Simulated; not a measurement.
# Ho2Ag2Sn2, r2SCAN: a self-consistent calculation at fixed positions

Program: an electronic-structure code (development build), plane waves with its own PAW datasets. The cell is strained, with displaced atoms. It was generated, and needn't be a real material.

## Input

Lengths are in Å, energies in eV and positions fractional. Keys for the starting density, mixing and convergence are left out.

```yaml
crystal:
  lattice:
    - [2.306055, 3.983095, 0.025335]
    - [-2.396932, 4.035563, 0.029214]
    - [-0.006075, 0.049324, 7.201088]
  atoms:
    - { symbol: Ho, position: [0.946849, 0.094114, 0.993037] }
    - { symbol: Ho, position: [0.03643, 0.961461, 0.465139] }
    - { symbol: Ag, position: [0.351545, 0.331162, 0.659121] }
    - { symbol: Ag, position: [0.708552, 0.676368, 0.17981] }
    - { symbol: Sn, position: [0.426601, 0.270861, 0.284349] }
    - { symbol: Sn, position: [0.581852, 0.718445, 0.810241] }
kpoints:
  mp_grid: { grid: [5, 5, 3], shift: [0.0, 0.5, 0.5] }
magnetization:
  spin_polarized: false
scf:
  occupations: { method: fermi_dirac }
  lower_state_search: standard
hamiltonian:
  pseudopotentials: { kind: paw }
  xc: r2scan
basis:
  ecutwfc: 500
```

## Result

- Free energy: -49942.8896 eV per cell, -8323.8149 eV per atom (its zero depends on the PAW datasets)
- Energy extrapolated to zero smearing: -49942.5025 eV per cell
- Valence electrons: 108
- k-points at the start of the run: 38
- Spin: not polarised

Electrons near each atom are the smooth valence density's integral over a sphere (radii in Å: Ho 1.40, Ag 1.40, Sn 1.40). The spheres may overlap, only waves up to 11 Å⁻¹ are summed, and the values aren't ionic charges.

| Atom | Electrons |
|---|---|
| Ho 1 | 19.02 |
| Ho 2 | 18.96 |
| Ag 3 | 18.24 |
| Ag 4 | 18.34 |
| Sn 5 | 12.59 |
| Sn 6 | 12.48 |

Long-wave Fourier components of the smooth valence density, as its integral over the cell times exp(-iG·r), in electrons:

| h k l | d, Å | Re | Im |
|---|---|---|---|
| 0 0 1 | 7.201 | 0.40 | -5.00 |
| 0 1 0 | 4.096 | 11.5 | -4.94 |
| 1 0 0 | 4.017 | -0.03 | 4.56 |
| 1 1 0 | 4.008 | 7.59 | -0.14 |
| 0 0 2 | 3.600 | -1.61 | -5.64 |
| 0 1 1 | 3.573 | 4.08 | 2.31 |
| 0 1 -1 | 3.548 | -6.44 | 8.80 |
| 1 1 1 | 3.523 | -4.00 | -17.7 |
| 1 0 1 | 3.516 | 14.2 | 16.9 |
| 1 0 -1 | 3.499 | -10.8 | 28.3 |
| 1 1 -1 | 3.482 | 0.16 | -22.2 |
| 0 1 2 | 2.715 | 25.2 | 8.65 |
| 1 1 2 | 2.697 | 40.6 | 11.0 |
| 0 1 -2 | 2.693 | 32.6 | -19.0 |

This state isn't known to be the ground state.
